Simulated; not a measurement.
# S6, a composed functional: a self-consistent calculation at fixed positions

Program: an electronic-structure code (development build), plane waves with its own PAW datasets. The cell is a known structure type with other elements put in, then strained and with its atoms displaced. It was generated, and needn't be a real material.

## Input

Lengths are in Å, energies in eV and positions fractional. Keys for the starting density, mixing and convergence are left out.

```yaml
crystal:
  lattice:
    - [3.809113, 0.079747, -0.101509]
    - [0.079747, 3.675639, -0.075368]
    - [-0.207104, -0.15377, 7.427486]
  atoms:
    - { symbol: S, position: [0.991338, 0.96089, 0.998943] }
    - { symbol: S, position: [0.529609, 0.481459, 0.993215] }
    - { symbol: S, position: [0.52054, 0.005007, 0.628733] }
    - { symbol: S, position: [0.993931, 0.512366, 0.365588] }
    - { symbol: S, position: [0.543409, 0.005, 0.26462] }
    - { symbol: S, position: [0.012011, 0.449848, 0.725168] }
kpoints:
  mp_grid: { grid: [3, 3, 2], shift: [0, 0, 0] }
magnetization:
  spin_polarized: false
scf:
  occupations: { method: fermi_dirac }
hamiltonian:
  pseudopotentials: { kind: paw }
  xc:
    exchange: pbe
    correlation: pbe
    exx: { coeff: 0.244, omega: 0.333 }
basis:
  ecutwfc: 420
```

## Result

The hybrid ran on the mesh above. Its free energy and density were then corrected to a 5×5×3 mesh, by adding the change that a PBE run showed between the two meshes.

- Free energy: -5407.1128 eV per cell, -901.1855 eV per atom (its zero depends on the PAW datasets)
- Valence electrons: 36
- k-points at the start of the run: 10
- Spin: not polarised

Electrons near each atom are the smooth valence density's integral over a sphere (radii in Å: S 1.32). The spheres may overlap, only waves up to 11 Å⁻¹ are summed, and the values aren't ionic charges.

| Atom | Electrons |
|---|---|
| S 1 | 5.08 |
| S 2 | 5.08 |
| S 3 | 4.97 |
| S 4 | 4.97 |
| S 5 | 4.93 |
| S 6 | 4.93 |

Long-wave Fourier components of the smooth valence density, as its integral over the cell times exp(-iG·r), in electrons:

| h k l | d, Å | Re | Im |
|---|---|---|---|
| 0 0 1 | 7.415 | 2.04 | 0.09 |
| 1 0 0 | 3.802 | 0.19 | 2.06 |
| 0 0 2 | 3.708 | -0.32 | -0.10 |
| 0 1 0 | 3.671 | 0.08 | -0.54 |
| 1 0 -1 | 3.459 | -0.87 | -0.89 |
| 0 1 -1 | 3.343 | -1.01 | 1.77 |
| 1 0 1 | 3.313 | 0.68 | 1.49 |
| 0 1 1 | 3.239 | 1.00 | -0.88 |
| 1 0 -2 | 2.728 | -0.12 | -2.89 |
| 1 1 0 | 2.697 | -3.82 | 0.99 |
| 0 1 -2 | 2.662 | 0.30 | 3.97 |
| 1 1 -1 | 2.591 | 5.77 | 0.07 |
| 1 -1 0 | 2.589 | -3.49 | 0.18 |
| 1 0 2 | 2.587 | -0.12 | 2.76 |

This state isn't known to be the ground state.
